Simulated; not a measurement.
# Ca2Pb2, r2SCAN: a self-consistent calculation at fixed positions

Program: an electronic-structure code (development build), plane waves with its own PAW datasets. The cell is a known structure type with other elements put in, then strained and with its atoms displaced. It was generated, and needn't be a real material.

## Input

Lengths are in Å, energies in eV and positions fractional. Keys for the starting density, mixing and convergence are left out.

```yaml
crystal:
  lattice:
    - [-0.01207, 3.787354, 3.779601]
    - [3.791842, -0.027041, 3.794573]
    - [3.791661, 3.802145, -0.026861]
  atoms:
    - { symbol: Ca, position: [0.161271, 0.119036, 0.13097] }
    - { symbol: Ca, position: [0.856182, 0.924581, 0.863891] }
    - { symbol: Pb, position: [0.433671, 0.336954, 0.327852] }
    - { symbol: Pb, position: [0.62009, 0.612452, 0.612432] }
kpoints:
  mp_grid: { grid: [4, 4, 4], shift: [0.0, 0.0, 0.5] }
magnetization:
  spin_polarized: false
scf:
  occupations: { method: fermi_dirac, width: 0.0328 }
  lower_state_search: "off"
hamiltonian:
  pseudopotentials: { kind: paw }
  xc: r2scan
basis:
  ecutwfc: 500
```

## Result

- Free energy: -27485.5425 eV per cell, -6871.3856 eV per atom (its zero depends on the PAW datasets)
- Energy extrapolated to zero smearing: -27485.5376 eV per cell
- Valence electrons: 48
- k-points at the start of the run: 32
- Spin: not polarised

Electrons near each atom are the smooth valence density's integral over a sphere (radii in Å: Ca 1.40, Pb 1.40). The spheres may overlap, only waves up to 11 Å⁻¹ are summed, and the values aren't ionic charges.

| Atom | Electrons |
|---|---|
| Ca 1 | 8.50 |
| Ca 2 | 8.50 |
| Pb 3 | 12.16 |
| Pb 4 | 12.15 |

Long-wave Fourier components of the smooth valence density, as its integral over the cell times exp(-iG·r), in electrons:

| h k l | d, Å | Re | Im |
|---|---|---|---|
| 0 1 0 | 4.407 | -1.44 | -3.76 |
| 0 0 1 | 4.406 | -3.00 | -2.26 |
| 1 0 0 | 4.383 | -8.61 | 2.43 |
| 1 1 1 | 4.365 | 3.59 | 4.42 |
| 1 0 1 | 3.808 | -1.31 | 0.16 |
| 1 1 0 | 3.800 | 2.25 | -0.02 |
| 0 1 1 | 3.798 | -1.71 | -1.39 |
| 0 1 -1 | 2.705 | 23.2 | -1.88 |
| 1 -1 0 | 2.693 | 21.4 | -3.29 |
| 1 0 -1 | 2.691 | 21.7 | -5.08 |
| 1 1 2 | 2.685 | -22.2 | -3.09 |
| 1 2 1 | 2.682 | -21.9 | -1.24 |
| 2 1 1 | 2.675 | -22.3 | 2.11 |
| 1 -1 1 | 2.304 | -5.31 | 1.50 |

This state isn't known to be the ground state.
